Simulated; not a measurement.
# Pd3NdB2, r2SCAN +U: a self-consistent calculation at fixed positions

Program: an electronic-structure code (development build), plane waves with its own PAW datasets. The cell is a slab in vacuum. It was generated, and needn't be a real material.

## Input

Lengths are in Å, energies in eV and positions fractional. Keys for the starting density, mixing and convergence are left out.

```yaml
crystal:
  lattice:
    - [5.469753, 0.0, 0.0]
    - [-0.047247, -3.115275, 0.0]
    - [0.0, 0.0, 20.13032923]
  atoms:
    - { symbol: Pd, position: [0.841739, 0.492809, 0.5395099], spin: 0.7 }
    - { symbol: Pd, position: [0.622765, 0.499426, 0.42224844], spin: -0.7 }
    - { symbol: Pd, position: [0.364829, 0.458943, 0.55405017], spin: 0.7 }
    - { symbol: Nd, position: [0.087038, 0.968427, 0.42516807], spin: -2.1 }
    - { symbol: B, position: [0.582753, 0.001064, 0.5114873], spin: 0.0 }
    - { symbol: B, position: [0.089542, 0.027509, 0.57775157], spin: 0.0 }
  symmetry: { detect: false, time_reversal: true }
kpoints:
  mp_grid: { grid: [4, 6, 1], shift: [0.5, 0.0, 0.0] }
magnetization:
  spin_polarized: true
scf:
  occupations: { method: fermi_dirac }
hamiltonian:
  pseudopotentials: { kind: paw }
  xc: r2scan
  hubbard:
    projectors: all-electron-ortho-atomic
    sites:
      - { species: Nd, l: f, u_eff: 2.41 }
      - { species: Pd, l: d, u_eff: 2.02 }
efield:
  axis: 3
  dipole_correction: true
  amplitude: -0.099
basis:
  ecutwfc: 500
```

## Result

- Free energy: -28611.4445 eV per cell, -4768.5741 eV per atom (its zero depends on the PAW datasets)
- Energy extrapolated to zero smearing: -28611.3807 eV per cell
- Valence electrons: 74
- k-points at the start of the run: 12
- Spin: collinear
- Total spin moment of the cell: about -4.3 μB

Electrons near each atom are the smooth valence density's integral over a sphere (radii in Å: Pd 1.40, Nd 1.40, B 1.15). The spheres may overlap, only waves up to 11 Å⁻¹ are summed, and the values aren't ionic charges. The spin moments are the program's own, from other spheres that don't overlap.

| Atom | Electrons | Spin moment, μB |
|---|---|---|
| Pd 1 | 17.73 | -0.01 |
| Pd 2 | 17.36 | 0.00 |
| Pd 3 | 17.66 | 0.00 |
| Nd 4 | 11.68 | -3.69 |
| B 5 | 2.84 | 0.00 |
| B 6 | 2.58 | -0.03 |

Long-wave Fourier components of the smooth valence density, as its integral over the cell times exp(-iG·r), in electrons:

| h k l | d, Å | Re | Im |
|---|---|---|---|
| 0 0 1 | 20.130 | -67.5 | -2.62 |
| 0 0 2 | 10.065 | 50.1 | 2.93 |
| 0 0 3 | 6.710 | -27.0 | 0.19 |
| 1 0 0 | 5.469 | -4.11 | 6.79 |
| 1 0 1 | 5.278 | 7.48 | -5.75 |
| 1 0 -1 | 5.278 | -0.25 | -7.11 |
| 0 0 4 | 5.033 | 4.07 | -6.22 |
| 1 0 2 | 4.806 | -8.74 | 4.43 |
| 1 0 -2 | 4.806 | 4.22 | 6.52 |
| 1 0 3 | 4.239 | 7.42 | -3.24 |
| 1 0 -3 | 4.239 | -6.74 | -5.14 |
| 0 0 5 | 4.026 | 13.8 | 13.4 |
| 1 0 4 | 3.703 | -3.86 | 2.40 |
| 1 0 -4 | 3.703 | 7.30 | 3.36 |

This state isn't known to be the ground state. An open f shell has many self-consistent states, and a run often ends in a higher one.
